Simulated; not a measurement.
# Li2Ag2Hg2, r2SCAN0: a self-consistent calculation at fixed positions

Program: an electronic-structure code (development build), plane waves with its own PAW datasets. The cell is a known structure type with other elements put in, at an estimated volume. It was generated, and needn't be a real material.

## Input

Lengths are in Å, energies in eV and positions fractional. Keys for the starting density, mixing and convergence are left out.

```yaml
crystal:
  lattice:
    - [4.222991, 0.0, 0.0]
    - [-2.111496, 3.65722, 0.0]
    - [0.0, 0.0, 7.797021]
  atoms:
    - { symbol: Li, position: [0.0, 0.0, 0.0] }
    - { symbol: Li, position: [0.0, 0.0, 0.5] }
    - { symbol: Ag, position: [0.3333, 0.6667, 0.25] }
    - { symbol: Ag, position: [0.6666, 0.3333, 0.75] }
    - { symbol: Hg, position: [0.3333, 0.6667, 0.75] }
    - { symbol: Hg, position: [0.6666, 0.3333, 0.25] }
kpoints:
  mp_grid: { grid: [3, 3, 2], shift: [0, 0, 0] }
magnetization:
  spin_polarized: false
scf:
  occupations: { method: fermi_dirac }
hamiltonian:
  pseudopotentials: { kind: paw }
  xc: r2scan0
basis:
  ecutwfc: 500
```

## Result

The hybrid ran on the mesh above. Its free energy and density were then corrected to a 5×5×3 mesh, by adding the change that an r2SCAN run showed between the two meshes.

- Free energy: -43265.2798 eV per cell, -7210.8800 eV per atom (its zero depends on the PAW datasets)
- Valence electrons: 84
- k-points at the start of the run: 8
- Spin: not polarised

Electrons near each atom are the smooth valence density's integral over a sphere (radii in Å: Li 1.40, Ag 1.40, Hg 1.40). The spheres may overlap, only waves up to 11 Å⁻¹ are summed, and the values aren't ionic charges.

| Atom | Electrons |
|---|---|
| Li 1 | 2.47 |
| Li 2 | 2.47 |
| Ag 3 | 18.45 |
| Ag 4 | 18.45 |
| Hg 5 | 18.91 |
| Hg 6 | 18.91 |

Long-wave Fourier components of the smooth valence density, as its integral over the cell times exp(-iG·r), in electrons:

| h k l | d, Å | Re | Im |
|---|---|---|---|
| 0 0 2 | 3.898 | -55.3 | 0.00 |
| 0 1 0 | 3.657 | -24.6 | 0.00 |
| 1 -1 0 | 3.657 | -24.7 | -0.01 |
| 1 0 0 | 3.657 | -24.7 | -0.01 |
| 0 1 1 | 3.311 | 0.05 | 0.00 |
| 0 1 -1 | 3.311 | -0.05 | 0.00 |
| 1 0 1 | 3.311 | -0.05 | 0.00 |
| 1 0 -1 | 3.311 | 0.05 | 0.00 |
| 1 -1 1 | 3.311 | 0.05 | 0.00 |
| 1 -1 -1 | 3.311 | -0.05 | 0.00 |
| 0 1 2 | 2.667 | 26.1 | 0.00 |
| 0 1 -2 | 2.667 | 26.1 | 0.00 |
| 1 0 2 | 2.667 | 26.1 | 0.01 |
| 1 0 -2 | 2.667 | 26.1 | 0.01 |

This state isn't known to be the ground state.
